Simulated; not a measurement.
# PPr, PBE: a self-consistent calculation at fixed positions

Program: an electronic-structure code (development build), plane waves with its own PAW datasets. The cell is a known structure type with other elements put in, at an estimated volume. It was generated, and needn't be a real material.

## Input

Lengths are in Å, energies in eV and positions fractional. Keys for the starting density, mixing and convergence are left out.

```yaml
crystal:
  lattice:
    - [0.0, 2.885372, 2.885372]
    - [2.885372, 0.0, 2.885372]
    - [2.885372, 2.885372, 0.0]
  atoms:
    - { symbol: P, position: [0.5, 0.5, 0.5] }
    - { symbol: Pr, position: [0.0, 0.0, 0.0] }
kpoints:
  mp_grid: { grid: [5, 5, 5], shift: [0.0, 0.0, 0.0] }
magnetization:
  spin_polarized: false
scf:
  occupations: { method: fermi_dirac }
  lower_state_search: "off"
hamiltonian:
  pseudopotentials: { kind: paw }
  xc: pbe
basis:
  ecutwfc: 420
```

## Result

- Free energy: -7692.8575 eV per cell, -3846.4287 eV per atom (its zero depends on the PAW datasets)
- Energy extrapolated to zero smearing: -7692.6541 eV per cell
- Valence electrons: 18
- k-points at the start of the run: 10
- Spin: not polarised

Electrons near each atom are the smooth valence density's integral over a sphere (radii in Å: P 1.39, Pr 1.40). The spheres may overlap, only waves up to 11 Å⁻¹ are summed, and the values aren't ionic charges.

| Atom | Electrons |
|---|---|
| P 1 | 4.60 |
| Pr 2 | 10.42 |

Long-wave Fourier components of the smooth valence density, as its integral over the cell times exp(-iG·r), in electrons:

| h k l | d, Å | Re | Im |
|---|---|---|---|
| 0 1 0 | 3.332 | 4.13 | 0.00 |
| 1 0 0 | 3.332 | 4.13 | 0.00 |
| 0 0 1 | 3.332 | 4.13 | 0.00 |
| 1 1 1 | 3.332 | 4.13 | 0.00 |
| 0 1 1 | 2.885 | 6.90 | 0.00 |
| 1 0 1 | 2.885 | 6.90 | 0.00 |
| 1 1 0 | 2.885 | 6.90 | 0.00 |
| 1 -1 0 | 2.040 | 2.88 | 0.00 |
| 0 1 -1 | 2.040 | 2.88 | 0.00 |
| 1 0 -1 | 2.040 | 2.88 | 0.00 |
| 1 2 1 | 2.040 | 2.88 | 0.00 |
| 2 1 1 | 2.040 | 2.88 | 0.00 |
| 1 1 2 | 2.040 | 2.88 | 0.00 |
| 1 -1 1 | 1.740 | 1.47 | 0.00 |

This state isn't known to be the ground state.
